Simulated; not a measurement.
# As4Ir8, r2SCAN: a self-consistent calculation at fixed positions

Program: an electronic-structure code (development build), plane waves with its own PAW datasets. The cell is a known structure type with other elements put in, at an estimated volume. It was generated, and needn't be a real material.

## Input

Lengths are in Å, energies in eV and positions fractional. Keys for the starting density, mixing and convergence are left out.

```yaml
crystal:
  lattice:
    - [10.152192, 0.0, 0.0]
    - [0.0, 5.601907, 0.0]
    - [0.0, 0.0, 2.971842]
  atoms:
    - { symbol: As, position: [0.11, 0.395, 0.25] }
    - { symbol: As, position: [0.89, 0.605, 0.75] }
    - { symbol: As, position: [0.61, 0.105, 0.75] }
    - { symbol: As, position: [0.39, 0.895, 0.25] }
    - { symbol: Ir, position: [0.0655, 0.8295, 0.25] }
    - { symbol: Ir, position: [0.9345, 0.1705, 0.75] }
    - { symbol: Ir, position: [0.5655, 0.6705, 0.75] }
    - { symbol: Ir, position: [0.4345, 0.3295, 0.25] }
    - { symbol: Ir, position: [0.715, 0.352, 0.25] }
    - { symbol: Ir, position: [0.285, 0.648, 0.75] }
    - { symbol: Ir, position: [0.215, 0.148, 0.75] }
    - { symbol: Ir, position: [0.785, 0.852, 0.25] }
kpoints:
  mp_grid: { grid: [2, 3, 6], shift: [0.0, 0.0, 0.0] }
magnetization:
  spin_polarized: false
scf:
  occupations: { method: fermi_dirac }
  lower_state_search: "off"
hamiltonian:
  pseudopotentials: { kind: paw }
  xc: r2scan
basis:
  ecutwfc: 500
```

## Result

- Free energy: -115043.9581 eV per cell, -9586.9965 eV per atom (its zero depends on the PAW datasets)
- Energy extrapolated to zero smearing: -115043.7643 eV per cell
- Valence electrons: 196
- k-points at the start of the run: 16
- Spin: not polarised

Electrons near each atom are the smooth valence density's integral over a sphere (radii in Å: As 1.40, Ir 1.40). The spheres may overlap, only waves up to 11 Å⁻¹ are summed, and the values aren't ionic charges.

| Atom | Electrons |
|---|---|
| As 1 | 14.87 |
| As 2 | 14.87 |
| As 3 | 14.87 |
| As 4 | 14.87 |
| Ir 5 | 16.14 |
| Ir 6 | 16.14 |
| Ir 7 | 16.14 |
| Ir 8 | 16.14 |
| Ir 9 | 16.41 |
| Ir 10 | 16.41 |
| Ir 11 | 16.41 |
| Ir 12 | 16.41 |

Long-wave Fourier components of the smooth valence density, as its integral over the cell times exp(-iG·r), in electrons:

| h k l | d, Å | Re | Im |
|---|---|---|---|
| 2 0 0 | 5.076 | -2.93 | 0.00 |
| 1 1 0 | 4.905 | 0.66 | 0.00 |
| 1 -1 0 | 4.905 | 0.66 | 0.00 |
| 2 1 0 | 3.761 | -12.9 | 0.00 |
| 2 -1 0 | 3.761 | 12.9 | 0.00 |
| 3 1 0 | 2.897 | 6.75 | 0.00 |
| 3 -1 0 | 2.897 | 6.75 | 0.00 |
| 1 0 1 | 2.852 | -2.76 | 0.00 |
| 1 0 -1 | 2.852 | 2.76 | 0.00 |
| 0 2 0 | 2.801 | -21.7 | 0.00 |
| 1 2 0 | 2.700 | 1.55 | 0.00 |
| 1 -2 0 | 2.700 | -1.55 | 0.00 |
| 1 1 1 | 2.542 | 15.7 | 0.00 |
| 1 1 -1 | 2.542 | -15.7 | 0.00 |

This state isn't known to be the ground state.
